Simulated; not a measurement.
# S8Mo6Yb, PBE: a self-consistent calculation at fixed positions

Program: an electronic-structure code (development build), plane waves with its own PAW datasets. The cell is strained, with displaced atoms. It was generated, and needn't be a real material.

## Input

Lengths are in Å, energies in eV and positions fractional. Keys for the starting density, mixing and convergence are left out.

```yaml
crystal:
  lattice:
    - [6.561587, -0.100953, -0.078359]
    - [-0.029263, 6.435439, 0.00846]
    - [-0.007756, 0.077773, 6.512499]
  atoms:
    - { symbol: S, position: [0.236001, 0.23978, 0.249711] }
    - { symbol: S, position: [0.766375, 0.741204, 0.753264] }
    - { symbol: S, position: [0.370302, 0.135336, 0.746908] }
    - { symbol: S, position: [0.742897, 0.359671, 0.132882] }
    - { symbol: S, position: [0.124824, 0.757377, 0.413315] }
    - { symbol: S, position: [0.628452, 0.878977, 0.259083] }
    - { symbol: S, position: [0.257515, 0.643363, 0.841053] }
    - { symbol: S, position: [0.878986, 0.233754, 0.658102] }
    - { symbol: Mo, position: [0.220424, 0.406197, 0.551355] }
    - { symbol: Mo, position: [0.551011, 0.217204, 0.397956] }
    - { symbol: Mo, position: [0.408381, 0.558669, 0.212933] }
    - { symbol: Mo, position: [0.777481, 0.57, 0.420854] }
    - { symbol: Mo, position: [0.444076, 0.755204, 0.571856] }
    - { symbol: Mo, position: [0.601539, 0.427691, 0.772939] }
    - { symbol: Yb, position: [0.008269, 0.01902, 0.003544] }
kpoints:
  mp_grid: { grid: [3, 3, 3], shift: [0.5, 0.5, 0.5] }
magnetization:
  spin_polarized: false
scf:
  occupations: { method: fermi_dirac }
  lower_state_search: "off"
hamiltonian:
  pseudopotentials: { kind: paw }
  xc: pbe
basis:
  ecutwfc: 420
```

## Result

- Free energy: -50759.2939 eV per cell, -3383.9529 eV per atom (its zero depends on the PAW datasets)
- Energy extrapolated to zero smearing: -50759.1294 eV per cell
- Valence electrons: 156
- k-points at the start of the run: 14
- Spin: not polarised

Electrons near each atom are the smooth valence density's integral over a sphere (radii in Å: S 1.32, Mo 1.40, Yb 1.40). The spheres may overlap, only waves up to 11 Å⁻¹ are summed, and the values aren't ionic charges.

| Atom | Electrons |
|---|---|
| S 1 | 5.85 |
| S 2 | 5.62 |
| S 3 | 5.53 |
| S 4 | 5.65 |
| S 5 | 5.52 |
| S 6 | 5.56 |
| S 7 | 5.58 |
| S 8 | 5.47 |
| Mo 9 | 13.09 |
| Mo 10 | 13.06 |
| Mo 11 | 12.86 |
| Mo 12 | 12.94 |
| Mo 13 | 13.16 |
| Mo 14 | 13.01 |
| Yb 15 | 21.98 |

Long-wave Fourier components of the smooth valence density, as the integral over the cell of the density times exp(-iG·r), in electrons:

| h k l | d, Å | Re | Im |
|---|---|---|---|
| 1 0 0 | 6.561 | -16.3 | -0.96 |
| 0 0 1 | 6.512 | -18.0 | -2.04 |
| 0 1 0 | 6.434 | -17.5 | -5.09 |
| 1 0 -1 | 4.652 | 25.8 | -1.01 |
| 1 -1 0 | 4.640 | 25.9 | 0.35 |
| 0 1 1 | 4.607 | 26.6 | -3.81 |
| 1 0 1 | 4.592 | 26.3 | 3.67 |
| 1 1 0 | 4.549 | 27.6 | -3.84 |
| 0 1 -1 | 4.547 | 27.4 | -3.16 |
| 1 -1 -1 | 3.812 | 21.2 | 1.30 |
| 1 -1 1 | 3.746 | 21.5 | -0.37 |
| 1 1 1 | 3.729 | 34.7 | -1.06 |
| 1 1 -1 | 3.729 | 22.1 | -5.19 |
| 2 0 0 | 3.280 | 8.36 | -1.87 |

This state isn't known to be the ground state.
